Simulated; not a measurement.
# Y2O4Cu2, r2SCAN with spin-orbit coupling: a self-consistent calculation at fixed positions

Program: an electronic-structure code (development build), plane waves with its own PAW datasets. The cell is strained, with displaced atoms. It was generated, and needn't be a real material.

## Input

Lengths are in Å, energies in eV and positions fractional. Keys for the starting density, mixing and convergence are left out.

```yaml
crystal:
  lattice:
    - [1.728443, 3.090733, 0.040561]
    - [-1.765952, 3.112389, 0.051186]
    - [-0.034236, 0.17069, 11.49768]
  atoms:
    - { symbol: "Y", position: [0.931867, 0.011435, 0.001213] }
    - { symbol: "Y", position: [0.989864, 0.953933, 0.495187] }
    - { symbol: O, position: [0.280818, 0.341492, 0.095652] }
    - { symbol: O, position: [0.700947, 0.622105, 0.596565] }
    - { symbol: O, position: [0.249422, 0.358712, 0.395979] }
    - { symbol: O, position: [0.636431, 0.683232, 0.913012] }
    - { symbol: Cu, position: [0.316098, 0.338891, 0.255779], spin: 1, spin_axis: [-0.00298, 0.01484, 0.99989] }
    - { symbol: Cu, position: [0.666232, 0.66418, 0.74679], spin: 1, spin_axis: [-0.00298, 0.01484, 0.99989] }
kpoints:
  mp_grid: { grid: [6, 6, 2], shift: [0.0, 0.5, 0.0] }
magnetization:
  noncollinear: true
  spin_orbit: true
scf:
  occupations: { method: fermi_dirac }
hamiltonian:
  pseudopotentials: { kind: paw_fr }
  xc: r2scan
basis:
  ecutwfc: 500
```

## Result

- Free energy: -23252.7675 eV per cell, -2906.5959 eV per atom (its zero depends on the PAW datasets)
- Energy extrapolated to zero smearing: -23252.7675 eV per cell
- Valence electrons: 84
- k-points at the start of the run: 72
- Spin: spinor wavefunctions, with every site's spin moment under 0.01 μB

Electrons near each atom are the smooth valence density's integral over a sphere (radii in Å: Y 1.40, O 0.95, Cu 1.40). The spheres may overlap, only waves up to 11 Å⁻¹ are summed, and the values aren't ionic charges.

| Atom | Electrons |
|---|---|
| Y 1 | 8.97 |
| Y 2 | 8.93 |
| O 3 | 5.76 |
| O 4 | 5.79 |
| O 5 | 5.90 |
| O 6 | 5.75 |
| Cu 7 | 19.65 |
| Cu 8 | 19.08 |

Long-wave Fourier components of the smooth valence density, as the integral over the cell of the density times exp(-iG·r), in electrons:

| h k l | d, Å | Re | Im |
|---|---|---|---|
| 0 0 1 | 11.494 | -0.62 | -0.88 |
| 0 0 2 | 5.747 | -9.78 | 0.83 |
| 0 0 3 | 3.831 | 4.45 | -0.46 |
| 1 1 0 | 3.100 | -16.3 | 0.82 |
| 0 1 0 | 3.060 | -15.5 | 1.27 |
| 1 0 0 | 3.029 | -8.37 | 0.56 |
| 1 1 1 | 3.016 | 33.4 | 2.79 |
| 0 1 1 | 2.971 | -30.8 | -0.69 |
| 1 1 -1 | 2.971 | -32.0 | -2.76 |
| 0 1 -1 | 2.943 | 34.6 | -1.39 |
| 1 0 1 | 2.935 | -37.2 | -2.09 |
| 1 0 -1 | 2.922 | 32.6 | 4.76 |
| 0 0 4 | 2.873 | 25.6 | -0.51 |
| 1 1 2 | 2.763 | 18.6 | 2.39 |

This state isn't known to be the ground state.
